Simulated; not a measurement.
# LiCs2F6GaAu2HoIn, r2SCAN: a self-consistent calculation at fixed positions

Program: an electronic-structure code (development build), plane waves with its own PAW datasets. The cell is a stack of two films. It was generated, and needn't be a real material.

## Input

Lengths are in Å, energies in eV and positions fractional. Keys for the starting density, mixing and convergence are left out.

```yaml
crystal:
  lattice:
    - [4.895361, -0.006165, 0.021815]
    - [-0.008134, 6.466812, -0.013636]
    - [0.036597, -0.017339, 8.221512]
  atoms:
    - { symbol: Li, position: [0.884395, 0.566565, 0.595287] }
    - { symbol: Cs, position: [0.644021, 0.575025, 0.178976] }
    - { symbol: Cs, position: [0.116343, 0.070643, 0.383225] }
    - { symbol: F, position: [0.147508, 0.287288, 0.061914] }
    - { symbol: F, position: [0.139847, 0.858824, 0.041686] }
    - { symbol: F, position: [0.138938, 0.592345, 0.414015] }
    - { symbol: F, position: [0.598129, 0.781538, 0.497021] }
    - { symbol: F, position: [0.60689, 0.374987, 0.492549] }
    - { symbol: F, position: [0.628806, 0.079974, 0.126147] }
    - { symbol: Ga, position: [0.379227, 0.564353, 0.594365] }
    - { symbol: Au, position: [0.321848, 0.734729, 0.802808] }
    - { symbol: Au, position: [0.303012, 0.258538, 0.807589] }
    - { symbol: Ho, position: [0.810104, 0.986339, 0.800966] }
    - { symbol: In, position: [0.797355, 0.481561, 0.829976] }
kpoints:
  mp_grid: { grid: [4, 3, 3], shift: [0.0, 0.0, 0.5] }
magnetization:
  spin_polarized: false
scf:
  occupations: { method: gaussian, width: 0.0941 }
  lower_state_search: standard
hamiltonian:
  pseudopotentials: { kind: paw }
  xc: r2scan
basis:
  ecutwfc: 500
```

## Result

- Free energy: -63498.2414 eV per cell, -4535.5887 eV per atom (its zero depends on the PAW datasets)
- Energy extrapolated to zero smearing: -63498.1797 eV per cell
- Valence electrons: 148
- k-points at the start of the run: 19
- Spin: not polarised

Electrons near each atom are the smooth valence density's integral over a sphere (radii in Å: Li 1.40, Cs 1.40, F 0.96, Ga 1.40, Au 1.40, Ho 1.40, In 1.40). The spheres may overlap, only waves up to 11 Å⁻¹ are summed, and the values aren't ionic charges.

| Atom | Electrons |
|---|---|
| Li 1 | 3.77 |
| Cs 2 | 6.71 |
| Cs 3 | 6.68 |
| F 4 | 6.67 |
| F 5 | 6.66 |
| F 6 | 6.74 |
| F 7 | 6.74 |
| F 8 | 6.76 |
| F 9 | 6.65 |
| Ga 10 | 13.50 |
| Au 11 | 18.24 |
| Au 12 | 17.92 |
| Ho 13 | 18.83 |
| In 14 | 11.61 |

Long-wave Fourier components of the smooth valence density, as its integral over the cell times exp(-iG·r), in electrons:

| h k l | d, Å | Re | Im |
|---|---|---|---|
| 0 0 1 | 8.221 | 7.62 | 45.2 |
| 0 1 0 | 6.467 | -8.47 | 6.82 |
| 0 1 -1 | 5.093 | 22.7 | -7.72 |
| 0 1 1 | 5.072 | 13.9 | -12.4 |
| 1 0 0 | 4.895 | -10.8 | -11.2 |
| 1 0 1 | 4.223 | 16.9 | -7.19 |
| 1 0 -1 | 4.190 | 5.44 | 6.03 |
| 0 0 2 | 4.111 | -13.6 | 17.6 |
| 1 -1 0 | 3.908 | 10.6 | 15.1 |
| 1 1 0 | 3.898 | 12.8 | 6.93 |
| 1 -1 1 | 3.543 | -15.2 | 0.82 |
| 1 1 1 | 3.529 | -15.5 | 6.90 |
| 1 1 -1 | 3.516 | -0.10 | -7.17 |
| 1 -1 -1 | 3.516 | 10.5 | -11.7 |

This state isn't known to be the ground state.
